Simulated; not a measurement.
# Pt2Ga3, PBE: a self-consistent calculation at fixed positions

Program: an electronic-structure code (development build), plane waves with its own PAW datasets. The cell is disordered. It was generated, and needn't be a real material.

## Input

Lengths are in Å, energies in eV and positions fractional. Keys for the starting density, mixing and convergence are left out.

```yaml
crystal:
  lattice:
    - [4.098291, -0.722411, 0.74811]
    - [-0.868664, 4.693914, -0.044664]
    - [-0.393684, 0.702438, 4.509168]
  atoms:
    - { symbol: Pt, position: [0.146131, 0.61949, 0.851795] }
    - { symbol: Pt, position: [0.444611, 0.242881, 0.70135] }
    - { symbol: Ga, position: [0.567177, 0.470179, 0.167365] }
    - { symbol: Ga, position: [0.137864, 0.91066, 0.33415] }
    - { symbol: Ga, position: [0.82819, 0.003853, 0.91851] }
kpoints:
  mp_grid: { grid: [5, 4, 4], shift: [0.0, 0.0, 0.0] }
magnetization:
  spin_polarized: false
scf:
  occupations: { method: fermi_dirac }
  lower_state_search: "off"
hamiltonian:
  pseudopotentials: { kind: paw }
  xc: pbe
basis:
  ecutwfc: 420
```

## Result

- Free energy: -36396.1063 eV per cell, -7279.2213 eV per atom (its zero depends on the PAW datasets)
- Energy extrapolated to zero smearing: -36396.0778 eV per cell
- Valence electrons: 75
- k-points at the start of the run: 42
- Spin: not polarised

Electrons near each atom are the smooth valence density's integral over a sphere (radii in Å: Pt 1.40, Ga 1.40). The spheres may overlap, only waves up to 11 Å⁻¹ are summed, and the values aren't ionic charges.

| Atom | Electrons |
|---|---|
| Pt 1 | 17.14 |
| Pt 2 | 17.24 |
| Ga 3 | 12.40 |
| Ga 4 | 12.11 |
| Ga 5 | 12.40 |

Long-wave Fourier components of the smooth valence density, as its integral over the cell times exp(-iG·r), in electrons:

| h k l | d, Å | Re | Im |
|---|---|---|---|
| 0 0 1 | 4.486 | 13.5 | 11.6 |
| 0 1 0 | 4.396 | -0.45 | -1.04 |
| 1 0 0 | 3.934 | -2.30 | -9.60 |
| 1 -1 0 | 3.662 | 5.37 | -16.6 |
| 0 1 1 | 3.492 | 2.06 | 4.31 |
| 1 0 1 | 3.166 | 8.10 | 8.06 |
| 1 -1 -1 | 2.894 | 7.07 | 23.7 |
| 0 1 -1 | 2.876 | -12.0 | 4.29 |
| 1 0 -1 | 2.786 | -0.01 | 8.14 |
| 1 -1 1 | 2.783 | -8.16 | 2.02 |
| 1 1 0 | 2.514 | 17.1 | 19.9 |
| 1 1 1 | 2.398 | -16.2 | -4.70 |
| 1 -2 0 | 2.306 | 9.15 | 11.8 |
| 0 0 2 | 2.243 | -11.9 | 9.47 |

This state isn't known to be the ground state.
